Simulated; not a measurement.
# Pr2I3Zn6, a composed functional: a self-consistent calculation at fixed positions

Program: an electronic-structure code (development build), plane waves with its own PAW datasets. The cell is a known structure type with other elements put in, then strained and with its atoms displaced. It was generated, and needn't be a real material.

## Input

Lengths are in Å, energies in eV and positions fractional. Keys for the starting density, mixing and convergence are left out.

```yaml
crystal:
  lattice:
    - [8.723772, -0.032092, -0.04474]
    - [-4.389678, 7.41878, 0.102598]
    - [-0.023956, 0.049603, 4.513664]
  atoms:
    - { symbol: Pr, position: [0.322139, 0.64423, 0.001321] }
    - { symbol: Pr, position: [0.648616, 0.296006, 0.975597] }
    - { symbol: I, position: [0.382929, 0.970344, 0.492417] }
    - { symbol: I, position: [0.618165, 0.634309, 0.535972] }
    - { symbol: I, position: [0.006877, 0.411995, 0.513693] }
    - { symbol: Zn, position: [0.689973, 0.006478, 0.493544] }
    - { symbol: Zn, position: [0.309087, 0.325791, 0.510668] }
    - { symbol: Zn, position: [0.014195, 0.708563, 0.5394] }
    - { symbol: Zn, position: [0.170381, 0.988166, 0.975749] }
    - { symbol: Zn, position: [0.806642, 0.819296, 0.034935] }
    - { symbol: Zn, position: [0.989362, 0.16009, 0.025083] }
kpoints:
  mp_grid: { grid: [3, 3, 4], shift: [0.0, 0.0, 0.0] }
magnetization:
  spin_polarized: false
scf:
  occupations: { method: fermi_dirac }
  lower_state_search: "off"
hamiltonian:
  pseudopotentials: { kind: paw }
  xc: { exchange: { pbe: 0.37, rpbe: 0.63 }, correlation: lyp }
basis:
  ecutwfc: 420
```

## Result

- Free energy: -56345.8231 eV per cell, -5122.3476 eV per atom (its zero depends on the PAW datasets)
- Energy extrapolated to zero smearing: -56345.2257 eV per cell
- Valence electrons: 149
- k-points at the start of the run: 19
- Spin: not polarised

Electrons near each atom are the smooth valence density's integral over a sphere (radii in Å: Pr 1.40, I 1.40, Zn 1.40). The spheres may overlap, only waves up to 11 Å⁻¹ are summed, and the values aren't ionic charges.

| Atom | Electrons |
|---|---|
| Pr 1 | 10.44 |
| Pr 2 | 10.40 |
| I 3 | 15.19 |
| I 4 | 15.18 |
| I 5 | 15.21 |
| Zn 6 | 11.20 |
| Zn 7 | 11.09 |
| Zn 8 | 11.18 |
| Zn 9 | 11.09 |
| Zn 10 | 11.18 |
| Zn 11 | 11.09 |

Long-wave Fourier components of the smooth valence density, as its integral over the cell times exp(-iG·r), in electrons:

| h k l | d, Å | Re | Im |
|---|---|---|---|
| 1 -1 0 | 7.539 | 1.99 | 4.72 |
| 1 0 0 | 7.492 | 4.75 | -1.28 |
| 0 1 0 | 7.401 | 7.06 | 6.27 |
| 0 0 1 | 4.513 | -22.1 | 5.22 |
| 2 -1 0 | 4.362 | -13.4 | 12.6 |
| 1 -2 0 | 4.308 | -13.0 | -17.7 |
| 1 1 0 | 4.281 | -10.7 | -7.25 |
| 1 -1 -1 | 3.907 | 11.0 | -0.84 |
| 0 1 1 | 3.891 | 13.7 | -9.93 |
| 1 0 1 | 3.869 | 14.1 | 1.24 |
| 1 0 -1 | 3.862 | 11.5 | 2.22 |
| 1 -1 1 | 3.838 | 21.1 | -1.93 |
| 0 1 -1 | 3.816 | 16.5 | 0.28 |
| 2 -2 0 | 3.770 | 8.65 | 6.51 |

This state isn't known to be the ground state.
